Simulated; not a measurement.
# Ba2Mg2F7O, PBE with spin-orbit coupling: a self-consistent calculation at fixed positions

Program: an electronic-structure code (development build), plane waves with its own PAW datasets. The cell is a crystal's, with a point defect. It was generated, and needn't be a real material.

## Input

Lengths are in Å, energies in eV and positions fractional. Keys for the starting density, mixing and convergence are left out.

```yaml
crystal:
  lattice:
    - [4.229657, 0.041042, -0.009991]
    - [2.042672, -7.343518, -0.095588]
    - [0.014094, -0.072688, -5.77068]
  atoms:
    - { symbol: Ba, position: [0.847946, 0.288011, 0.438903] }
    - { symbol: Ba, position: [0.163272, 0.712315, 0.972082] }
    - { symbol: Mg, position: [0.400834, 0.135151, 0.010461] }
    - { symbol: Mg, position: [0.6091, 0.783469, 0.490733] }
    - { symbol: F, position: [0.252391, 0.384001, 0.154609] }
    - { symbol: O, position: [0.672182, 0.617436, 0.698652] }
    - { symbol: F, position: [0.400134, 0.322641, 0.695975] }
    - { symbol: F, position: [0.637159, 0.689739, 0.261176] }
    - { symbol: F, position: [0.512168, 0.033273, 0.27667] }
    - { symbol: F, position: [0.524306, 0.952404, 0.828363] }
    - { symbol: F, position: [0.926173, 0.133123, 0.009444] }
    - { symbol: F, position: [0.068306, 0.791975, 0.489982] }
kpoints:
  mp_grid: { grid: [5, 3, 3], shift: [0.5, 0.5, 0.0] }
magnetization:
  noncollinear: true
  spin_orbit: true
scf:
  occupations: { method: cold, width: 0.0102 }
hamiltonian:
  pseudopotentials: { kind: paw_fr }
  xc: pbe
total_charge: -1
basis:
  ecutwfc: 420
```

## Result

- Free energy: -21990.6275 eV per cell, -1832.5523 eV per atom (its zero depends on the PAW datasets)
- Energy extrapolated to zero smearing: -21990.6275 eV per cell
- Valence electrons: 96
- k-points at the start of the run: 23
- Spin: spinor wavefunctions, with every site's spin moment under 0.01 μB

Electrons near each atom are the smooth valence density's integral over a sphere (radii in Å: Ba 1.40, Mg 1.40, F 0.96, O 0.95). The spheres may overlap, only waves up to 11 Å⁻¹ are summed, and the values aren't ionic charges.

| Atom | Electrons |
|---|---|
| Ba 1 | 7.41 |
| Ba 2 | 7.41 |
| Mg 3 | 10.82 |
| Mg 4 | 12.16 |
| F 5 | 6.74 |
| O 6 | 5.74 |
| F 7 | 6.72 |
| F 8 | 6.93 |
| F 9 | 6.81 |
| F 10 | 6.80 |
| F 11 | 6.74 |
| F 12 | 6.74 |

Long-wave Fourier components of the smooth valence density, as its integral over the cell times exp(-iG·r), in electrons:

| h k l | d, Å | Re | Im |
|---|---|---|---|
| 0 1 0 | 7.361 | 8.49 | 4.04 |
| 0 0 1 | 5.769 | 1.66 | -4.19 |
| 0 1 1 | 4.597 | 6.16 | -16.7 |
| 0 1 -1 | 4.487 | 9.55 | -13.4 |
| 1 0 0 | 4.086 | -19.7 | 1.51 |
| 1 1 0 | 4.044 | -18.4 | 0.01 |
| 0 2 0 | 3.681 | -18.8 | -5.14 |
| 1 0 -1 | 3.337 | 0.17 | -11.4 |
| 1 0 1 | 3.331 | 0.47 | -16.7 |
| 1 1 1 | 3.330 | -4.06 | 11.1 |
| 1 1 -1 | 3.293 | -0.75 | 3.13 |
| 1 -1 0 | 3.235 | 4.03 | 2.81 |
| 1 2 0 | 3.173 | 2.63 | -0.44 |
| 0 2 1 | 3.139 | 9.30 | -15.1 |

This state isn't known to be the ground state.
